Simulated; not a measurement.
# Pr2Hg2MnC, a composed functional: a self-consistent calculation at fixed positions

Program: an electronic-structure code (development build), plane waves with its own PAW datasets. The cell is a known structure type with other elements put in, at an estimated volume. It was generated, and needn't be a real material.

## Input

Lengths are in Å, energies in eV and positions fractional. Keys for the starting density, mixing and convergence are left out.

```yaml
crystal:
  lattice:
    - [-2.27526, 3.369744, 4.873432]
    - [4.550521, 0.0, 0.0]
    - [2.27526, 3.369744, -4.873432]
  atoms:
    - { symbol: Pr, position: [0.19019, 0.69019, 0.80981] }
    - { symbol: Pr, position: [0.80981, 0.30981, 0.19019] }
    - { symbol: Hg, position: [0.29263, 0.0, 0.29263] }
    - { symbol: Hg, position: [0.70737, 0.0, 0.70737] }
    - { symbol: Mn, position: [0.5, 0.5, 0.5] }
    - { symbol: C, position: [0.0, 0.0, 0.0] }
kpoints:
  mp_grid: { grid: [3, 5, 3], shift: [0.5, 0.0, 0.5] }
magnetization:
  spin_polarized: false
scf:
  occupations: { method: fermi_dirac }
  lower_state_search: "off"
hamiltonian:
  pseudopotentials: { kind: paw }
  xc: { exchange: { b88: 0.24, rpbe: 0.76 }, correlation: pbe }
basis:
  ecutwfc: 420
```

## Result

- Free energy: -45716.4446 eV per cell, -7619.4074 eV per atom (its zero depends on the PAW datasets)
- Energy extrapolated to zero smearing: -45715.8750 eV per cell
- Valence electrons: 85
- k-points at the start of the run: 16
- Spin: not polarised

Electrons near each atom are the smooth valence density's integral over a sphere (radii in Å: Pr 1.40, Hg 1.40, Mn 1.40, C 1.06). The spheres may overlap, only waves up to 11 Å⁻¹ are summed, and the values aren't ionic charges.

| Atom | Electrons |
|---|---|
| Pr 1 | 10.31 |
| Pr 2 | 10.31 |
| Hg 3 | 18.94 |
| Hg 4 | 18.94 |
| Mn 5 | 14.19 |
| C 6 | 3.78 |

Long-wave Fourier components of the smooth valence density, as its integral over the cell times exp(-iG·r), in electrons:

| h k l | d, Å | Re | Im |
|---|---|---|---|
| 0 0 1 | 5.543 | -11.8 | 0.00 |
| 1 0 0 | 5.543 | -11.8 | 0.00 |
| 1 0 -1 | 4.873 | 36.0 | 0.00 |
| 0 1 0 | 4.123 | 15.7 | 0.00 |
| 1 -1 -1 | 4.123 | 15.7 | 0.00 |
| 1 -1 0 | 3.771 | -7.69 | 0.00 |
| 0 1 1 | 3.771 | -7.69 | 0.00 |
| 1 0 1 | 3.370 | 3.34 | 0.00 |
| 0 1 -1 | 2.983 | 14.2 | 0.00 |
| 1 1 0 | 2.983 | 14.2 | 0.00 |
| 1 -1 -2 | 2.983 | 14.2 | 0.00 |
| 2 -1 -1 | 2.983 | 14.2 | 0.00 |
| 1 0 -2 | 2.927 | -24.1 | 0.00 |
| 2 0 -1 | 2.927 | -24.1 | 0.00 |

This state isn't known to be the ground state.
